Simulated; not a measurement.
# Sb2Ta6, r2SCAN: a self-consistent calculation at fixed positions

Program: an electronic-structure code (development build), plane waves with its own PAW datasets. The cell is a known structure type with other elements put in, at an estimated volume. It was generated, and needn't be a real material.

## Input

Lengths are in Å, energies in eV and positions fractional. Keys for the starting density, mixing and convergence are left out.

```yaml
crystal:
  lattice:
    - [5.298552, 0.0, 0.0]
    - [0.0, 5.298552, 0.0]
    - [0.0, 0.0, 5.298552]
  atoms:
    - { symbol: Sb, position: [0.0, 0.0, 0.0] }
    - { symbol: Sb, position: [0.5, 0.5, 0.5] }
    - { symbol: Ta, position: [0.25, 0.0, 0.5] }
    - { symbol: Ta, position: [0.5, 0.75, 0.0] }
    - { symbol: Ta, position: [0.75, 0.0, 0.5] }
    - { symbol: Ta, position: [0.5, 0.25, 0.0] }
    - { symbol: Ta, position: [0.0, 0.5, 0.75] }
    - { symbol: Ta, position: [0.0, 0.5, 0.25] }
kpoints:
  mp_grid: { grid: [4, 4, 4], shift: [0.0, 0.0, 0.0] }
magnetization:
  spin_polarized: false
scf:
  occupations: { method: methfessel_paxton, width: 0.0443 }
  lower_state_search: "off"
hamiltonian:
  pseudopotentials: { kind: paw }
  xc: r2scan
basis:
  ecutwfc: 500
```

## Result

- Free energy: -72665.4692 eV per cell, -9083.1837 eV per atom (its zero depends on the PAW datasets)
- Energy extrapolated to zero smearing: -72665.4691 eV per cell
- Valence electrons: 108
- k-points at the start of the run: 10
- Spin: not polarised

Electrons near each atom are the smooth valence density's integral over a sphere (radii in Å: Sb 1.40, Ta 1.40). The spheres may overlap, only waves up to 11 Å⁻¹ are summed, and the values aren't ionic charges.

| Atom | Electrons |
|---|---|
| Sb 1 | 13.40 |
| Sb 2 | 13.40 |
| Ta 3 | 11.31 |
| Ta 4 | 11.31 |
| Ta 5 | 11.31 |
| Ta 6 | 11.31 |
| Ta 7 | 11.31 |
| Ta 8 | 11.31 |

Long-wave Fourier components of the smooth valence density, as its integral over the cell times exp(-iG·r), in electrons:

| h k l | d, Å | Re | Im |
|---|---|---|---|
| 0 1 1 | 3.747 | 4.23 | 0.00 |
| 0 1 -1 | 3.747 | 4.23 | 0.00 |
| 1 0 1 | 3.747 | 4.23 | 0.00 |
| 1 0 -1 | 3.747 | 4.23 | 0.00 |
| 1 1 0 | 3.747 | 4.23 | 0.00 |
| 1 -1 0 | 3.747 | 4.23 | 0.00 |
| 0 0 2 | 2.649 | 27.3 | 0.00 |
| 0 2 0 | 2.649 | 27.3 | 0.00 |
| 2 0 0 | 2.649 | 27.3 | 0.00 |
| 0 1 2 | 2.370 | 18.6 | 0.00 |
| 0 1 -2 | 2.370 | 18.6 | 0.00 |
| 0 2 1 | 2.370 | -18.6 | 0.00 |
| 0 2 -1 | 2.370 | -18.6 | 0.00 |
| 1 0 2 | 2.370 | -18.6 | 0.00 |

This state isn't known to be the ground state.
